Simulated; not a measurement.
# Na4Mg2Sn2Ge, a composed functional: a self-consistent calculation at fixed positions

Program: an electronic-structure code (development build), plane waves with its own PAW datasets. The cell is a crystal's, with a point defect. It was generated, and needn't be a real material.

## Input

Lengths are in Å, energies in eV and positions fractional. Keys for the starting density, mixing and convergence are left out.

```yaml
crystal:
  lattice:
    - [5.147776, 0.011135, 0.005619]
    - [-2.564245, 4.453263, -0.009485]
    - [0.011236, -0.015412, 10.33888]
  atoms:
    - { symbol: Na, position: [0.306628, 0.635178, 0.586306] }
    - { symbol: Na, position: [0.680594, 0.326153, 0.05761] }
    - { symbol: Na, position: [0.343793, 0.673427, 0.917804] }
    - { symbol: Na, position: [0.650884, 0.315347, 0.41227] }
    - { symbol: Mg, position: [0.999703, 0.981843, 0.259643] }
    - { symbol: Mg, position: [0.007536, 0.978629, 0.756305] }
    - { symbol: Sn, position: [0.330488, 0.659116, 0.242208] }
    - { symbol: Sn, position: [0.661192, 0.332349, 0.762104] }
    - { symbol: Ge, position: [0.831796, 0.961556, 0.024414] }
kpoints:
  mp_grid: { grid: [4, 4, 2], shift: [0.5, 0.0, 0.0] }
magnetization:
  spin_polarized: false
scf:
  occupations: { method: fermi_dirac }
  lower_state_search: "off"
hamiltonian:
  pseudopotentials: { kind: paw }
  xc: { exchange: { slater: 0.58, rpbe: 0.42 }, correlation: lda }
basis:
  ecutwfc: 420
```

## Result

- Free energy: -25960.1211 eV per cell, -2884.4579 eV per atom (its zero depends on the PAW datasets)
- Energy extrapolated to zero smearing: -25960.0482 eV per cell
- Valence electrons: 98
- k-points at the start of the run: 16
- Spin: not polarised

Electrons near each atom are the smooth valence density's integral over a sphere (radii in Å: Na 1.40, Mg 1.40, Sn 1.40, Ge 1.40). The spheres may overlap, only waves up to 11 Å⁻¹ are summed, and the values aren't ionic charges.

| Atom | Electrons |
|---|---|
| Na 1 | 8.23 |
| Na 2 | 8.45 |
| Na 3 | 8.41 |
| Na 4 | 8.24 |
| Mg 5 | 8.94 |
| Mg 6 | 8.85 |
| Sn 7 | 12.26 |
| Sn 8 | 12.28 |
| Ge 9 | 12.88 |

Long-wave Fourier components of the smooth valence density, as its integral over the cell times exp(-iG·r), in electrons:

| h k l | d, Å | Re | Im |
|---|---|---|---|
| 0 0 1 | 10.339 | 15.7 | -0.93 |
| 0 0 2 | 5.169 | -11.1 | 0.25 |
| 1 0 0 | 4.467 | -3.19 | 9.18 |
| 0 1 0 | 4.459 | 1.57 | 3.27 |
| 1 -1 0 | 4.450 | -1.63 | 6.89 |
| 1 0 1 | 4.101 | 0.43 | 10.4 |
| 1 0 -1 | 4.100 | 7.73 | 13.0 |
| 0 1 -1 | 4.099 | 4.79 | 5.71 |
| 1 -1 1 | 4.092 | 13.6 | 6.60 |
| 0 1 1 | 4.090 | 16.3 | 0.28 |
| 1 -1 -1 | 4.082 | -2.04 | 9.14 |
| 0 0 3 | 3.446 | 10.9 | -3.78 |
| 0 1 -2 | 3.381 | -6.61 | -0.32 |
| 1 0 2 | 3.380 | -8.91 | 7.24 |

This state isn't known to be the ground state.
